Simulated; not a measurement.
# CmAs, PBE0: a self-consistent calculation at fixed positions

Program: an electronic-structure code (development build), plane waves with its own PAW datasets. The cell matches entry 1008976 of the Crystallography Open Database, at 0.997 times its volume per atom.

## Input

Lengths are in Å, energies in eV and positions fractional. Keys for the starting density, mixing and convergence are left out.

```yaml
crystal:
  lattice:
    - [0.0, 2.947117, 2.947117]
    - [2.947117, 0.0, 2.947117]
    - [2.947117, 2.947117, 0.0]
  atoms:
    - { symbol: Cm, position: [0.5, 0.5, 0.5], spin: 7.0 }
    - { symbol: As, position: [0.0, 0.0, 0.0], spin: 0.0 }
kpoints:
  mp_grid: { grid: [3, 3, 3], shift: [0, 0, 0] }
magnetization:
  spin_polarized: true
scf:
  occupations: { method: fermi_dirac }
hamiltonian:
  pseudopotentials: { kind: paw }
  xc: pbe0
basis:
  ecutwfc: 420
```

## Result

The hybrid ran on the mesh above. Its free energy and density were then corrected to a 5×5×5 mesh, by adding the change that a PBE run showed between the two meshes.

- Free energy: -21048.4840 eV per cell, -10524.2420 eV per atom (its zero depends on the PAW datasets)
- Valence electrons: 33
- Spin: collinear
- Total spin moment of the cell: about 7.0 μB

Electrons near each atom are the smooth valence density's integral over a sphere (radii in Å: Cm 1.40, As 1.40). The spheres may overlap, only waves up to 11 Å⁻¹ are summed, and the values aren't ionic charges. The spin moments are the program's own, from other spheres that don't overlap.

| Atom | Electrons | Spin moment, μB |
|---|---|---|
| Cm 1 | 15.30 | 6.85 |
| As 2 | 14.29 | -0.22 |

Long-wave Fourier components of the smooth valence density, as its integral over the cell times exp(-iG·r), in electrons:

| h k l | d, Å | Re | Im |
|---|---|---|---|
| 0 0 1 | 3.403 | 0.26 | 0.00 |
| 0 1 0 | 3.403 | 0.26 | 0.00 |
| 1 0 0 | 3.403 | 0.26 | 0.00 |
| 1 1 1 | 3.403 | 0.26 | 0.00 |
| 0 1 1 | 2.947 | 19.3 | 0.00 |
| 1 0 1 | 2.947 | 19.4 | 0.00 |
| 1 1 0 | 2.947 | 19.3 | 0.00 |
| 1 2 1 | 2.084 | 13.3 | 0.00 |
| 2 1 1 | 2.084 | 13.3 | 0.00 |
| 0 1 -1 | 2.084 | 13.3 | 0.00 |
| 1 0 -1 | 2.084 | 13.3 | 0.00 |
| 1 1 2 | 2.084 | 13.3 | 0.00 |
| 1 -1 0 | 2.084 | 13.3 | 0.00 |
| 0 1 2 | 1.777 | 1.86 | 0.00 |

This state isn't known to be the ground state. An open f shell has many self-consistent states, and a run often ends in a higher one.
